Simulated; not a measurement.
# Na6O6, r2SCAN: a self-consistent calculation at fixed positions

Program: an electronic-structure code (development build), plane waves with its own PAW datasets. The cell matches entry 4124685 of the Crystallography Open Database, at 1.040 times its volume per atom.

## Input

Lengths are in Å, energies in eV and positions fractional. Keys for the starting density, mixing and convergence are left out.

```yaml
crystal:
  lattice:
    - [6.301759, 0.0, 0.0]
    - [-3.15088, 5.457485, 0.0]
    - [0.0, 0.0, 4.528756]
  atoms:
    - { symbol: Na, position: [0.366, 0.0, 0.0] }
    - { symbol: Na, position: [0.634, 0.634, 0.0] }
    - { symbol: Na, position: [0.0, 0.366, 0.0] }
    - { symbol: O, position: [0.0, 0.0, 0.167] }
    - { symbol: O, position: [0.0, 0.0, 0.833] }
    - { symbol: Na, position: [0.724, 0.0, 0.5] }
    - { symbol: Na, position: [0.276, 0.276, 0.5] }
    - { symbol: Na, position: [0.0, 0.724, 0.5] }
    - { symbol: O, position: [0.3333, 0.6667, 0.333] }
    - { symbol: O, position: [0.3334, 0.6667, 0.667] }
    - { symbol: O, position: [0.6667, 0.3333, 0.333] }
    - { symbol: O, position: [0.6667, 0.3334, 0.667] }
kpoints:
  mp_grid: { grid: [4, 4, 4], shift: [0.0, 0.0, 0.5] }
magnetization:
  spin_polarized: false
scf:
  occupations: { method: gaussian, width: 0.1147 }
  lower_state_search: "off"
hamiltonian:
  pseudopotentials: { kind: paw }
  xc: r2scan
basis:
  ecutwfc: 500
```

## Result

- Free energy: -12341.5944 eV per cell, -1028.4662 eV per atom (its zero depends on the PAW datasets)
- Energy extrapolated to zero smearing: -12341.5944 eV per cell
- Valence electrons: 90
- k-points at the start of the run: 20
- Spin: not polarised

Electrons near each atom are the smooth valence density's integral over a sphere (radii in Å: Na 1.40, O 0.95). The spheres may overlap, only waves up to 11 Å⁻¹ are summed, and the values aren't ionic charges.

| Atom | Electrons |
|---|---|
| Na 1 | 8.33 |
| Na 2 | 8.33 |
| Na 3 | 8.33 |
| O 4 | 5.68 |
| O 5 | 5.68 |
| Na 6 | 8.46 |
| Na 7 | 8.46 |
| Na 8 | 8.46 |
| O 9 | 5.64 |
| O 10 | 5.64 |
| O 11 | 5.64 |
| O 12 | 5.64 |

Long-wave Fourier components of the smooth valence density, as its integral over the cell times exp(-iG·r), in electrons:

| h k l | d, Å | Re | Im |
|---|---|---|---|
| 1 0 0 | 5.457 | 2.66 | 0.00 |
| 0 1 0 | 5.457 | 2.66 | 0.00 |
| 1 -1 0 | 5.457 | 2.66 | 0.00 |
| 0 0 1 | 4.529 | -5.36 | 0.00 |
| 0 1 1 | 3.485 | 2.47 | 0.00 |
| 0 1 -1 | 3.485 | 2.48 | 0.00 |
| 1 0 1 | 3.485 | 2.47 | 0.00 |
| 1 0 -1 | 3.485 | 2.48 | 0.00 |
| 1 -1 1 | 3.485 | 2.48 | 0.00 |
| 1 -1 -1 | 3.485 | 2.48 | 0.00 |
| 1 1 0 | 3.151 | 8.96 | -1.31 |
| 2 -1 0 | 3.151 | 8.96 | 1.30 |
| 1 -2 0 | 3.151 | 8.96 | -1.30 |
| 2 0 0 | 2.729 | -0.73 | 0.00 |

This state isn't known to be the ground state.
